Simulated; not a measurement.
# Cr2O6Ge2, a composed functional: a self-consistent calculation at fixed positions

Program: an electronic-structure code (development build), plane waves with its own PAW datasets. The cell is a known structure type with other elements put in, at an estimated volume. It was generated, and needn't be a real material.

## Input

Lengths are in Å, energies in eV and positions fractional. Keys for the starting density, mixing and convergence are left out.

```yaml
crystal:
  lattice:
    - [2.48285, 4.30041831, 0.0]
    - [-2.48285, 4.30041831, 0.0]
    - [0.0, -2.86694521, 5.15065738]
  atoms:
    - { symbol: Cr, position: [0.0, 0.0, 0.0] }
    - { symbol: Cr, position: [0.5, 0.5, 0.5] }
    - { symbol: O, position: [0.95, 0.25, 0.75] }
    - { symbol: O, position: [0.55, 0.95, 0.75] }
    - { symbol: O, position: [0.25, 0.55, 0.75] }
    - { symbol: O, position: [0.05, 0.75, 0.25] }
    - { symbol: O, position: [0.45, 0.05, 0.25] }
    - { symbol: O, position: [0.75, 0.45, 0.25] }
    - { symbol: Ge, position: [0.25, 0.25, 0.75] }
    - { symbol: Ge, position: [0.75, 0.75, 0.25] }
kpoints:
  mp_grid: { grid: [4, 4, 4], shift: [0.0, 0.0, 0.5] }
magnetization:
  spin_polarized: false
scf:
  occupations: { method: fermi_dirac, width: 0.0203 }
  lower_state_search: "off"
hamiltonian:
  pseudopotentials: { kind: paw }
  xc: { exchange: r2scan, correlation: pbe }
basis:
  ecutwfc: 500
```

## Result

- Free energy: -18768.8999 eV per cell, -1876.8900 eV per atom (its zero depends on the PAW datasets)
- Energy extrapolated to zero smearing: -18768.8998 eV per cell
- Valence electrons: 92
- k-points at the start of the run: 10
- Spin: not polarised

Electrons near each atom are the smooth valence density's integral over a sphere (radii in Å: Cr 1.40, O 0.95, Ge 1.40). The spheres may overlap, only waves up to 11 Å⁻¹ are summed, and the values aren't ionic charges.

| Atom | Electrons |
|---|---|
| Cr 1 | 13.22 |
| Cr 2 | 13.22 |
| O 3 | 6.08 |
| O 4 | 6.08 |
| O 5 | 6.08 |
| O 6 | 6.08 |
| O 7 | 6.08 |
| O 8 | 6.08 |
| Ge 9 | 17.77 |
| Ge 10 | 17.77 |

Long-wave Fourier components of the smooth valence density, as its integral over the cell times exp(-iG·r), in electrons:

| h k l | d, Å | Re | Im |
|---|---|---|---|
| 1 0 -1 | 3.757 | -3.81 | 0.00 |
| 0 1 -1 | 3.757 | -3.81 | 0.00 |
| 1 1 0 | 3.757 | -3.81 | 0.00 |
| 0 1 1 | 2.874 | 40.3 | 0.00 |
| 1 0 1 | 2.874 | 40.3 | 0.00 |
| 1 1 -2 | 2.874 | 40.3 | 0.00 |
| 0 0 2 | 2.575 | -25.2 | 0.00 |
| 1 -1 0 | 2.483 | 21.8 | 0.00 |
| 2 1 -1 | 2.483 | 21.8 | 0.00 |
| 1 2 -1 | 2.483 | 21.8 | 0.00 |
| 1 -1 1 | 2.237 | -17.6 | 0.00 |
| 1 -1 -1 | 2.237 | 17.6 | 0.00 |
| 2 1 0 | 2.237 | 17.6 | 0.00 |
| 2 1 -2 | 2.237 | -17.6 | 0.00 |

This state isn't known to be the ground state.
